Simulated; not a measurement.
# HO, a composed functional: a self-consistent calculation at fixed positions

Program: an electronic-structure code (development build), plane waves with its own PAW datasets. The system is an isolated atom, molecule or cluster in a periodic box.

## Input

Lengths are in Å, energies in eV and positions fractional. Keys for the starting density, mixing and convergence are left out.

```yaml
crystal:
  lattice:
    - [9.23356, 0.0, 0.0]
    - [0.0, 12.341828, 0.0]
    - [0.0, 0.0, 10.661724]
  atoms:
    - { symbol: H, position: [0.208067, 0.136823, 0.682797] }
    - { symbol: O, position: [0.144838, 0.055173, 0.737245] }
kpoints:
  mp_grid: { grid: [1, 1, 1], shift: [0.0, 0.0, 0.0] }
magnetization:
  spin_polarized: false
scf:
  occupations: { method: fermi_dirac, width: 0.0856 }
  lower_state_search: "off"
hamiltonian:
  pseudopotentials: { kind: paw }
  xc: { exchange: rpw86, correlation: pbe }
basis:
  ecutwfc: 420
```

## Result

- Free energy: -584.5626 eV per cell, -292.2813 eV per atom (its zero depends on the PAW datasets)
- Energy extrapolated to zero smearing: -584.4663 eV per cell
- Valence electrons: 7
- k-points at the start of the run: 1
- Spin: not polarised

Electrons near each atom are the smooth valence density's integral over a sphere (radii in Å: H 0.66, O 0.95). The spheres may overlap, only waves up to 11 Å⁻¹ are summed, and the values aren't ionic charges.

| Atom | Electrons |
|---|---|
| H 1 | 0.54 |
| O 2 | 5.23 |

Long-wave Fourier components of the smooth valence density, as its integral over the cell times exp(-iG·r), in electrons:

| h k l | d, Å | Re | Im |
|---|---|---|---|
| 0 1 0 | 12.342 | 6.23 | -2.62 |
| 0 0 1 | 10.662 | -0.77 | 6.69 |
| 1 0 0 | 9.234 | 3.87 | -5.41 |
| 0 1 1 | 8.068 | 1.85 | 6.33 |
| 0 1 -1 | 8.068 | -3.12 | -5.61 |
| 1 1 0 | 7.393 | 1.43 | -6.16 |
| 1 -1 0 | 7.393 | 5.56 | -3.42 |
| 1 0 1 | 6.980 | 4.80 | 4.35 |
| 1 0 -1 | 6.980 | -5.54 | -3.09 |
| 0 2 0 | 6.171 | 4.30 | -4.31 |
| 1 1 1 | 6.075 | 5.89 | 2.07 |
| 1 1 -1 | 6.075 | -5.91 | -0.76 |
| 1 -1 1 | 6.075 | 2.66 | 5.68 |
| 1 -1 -1 | 6.075 | -3.90 | -4.96 |

This state isn't known to be the ground state.
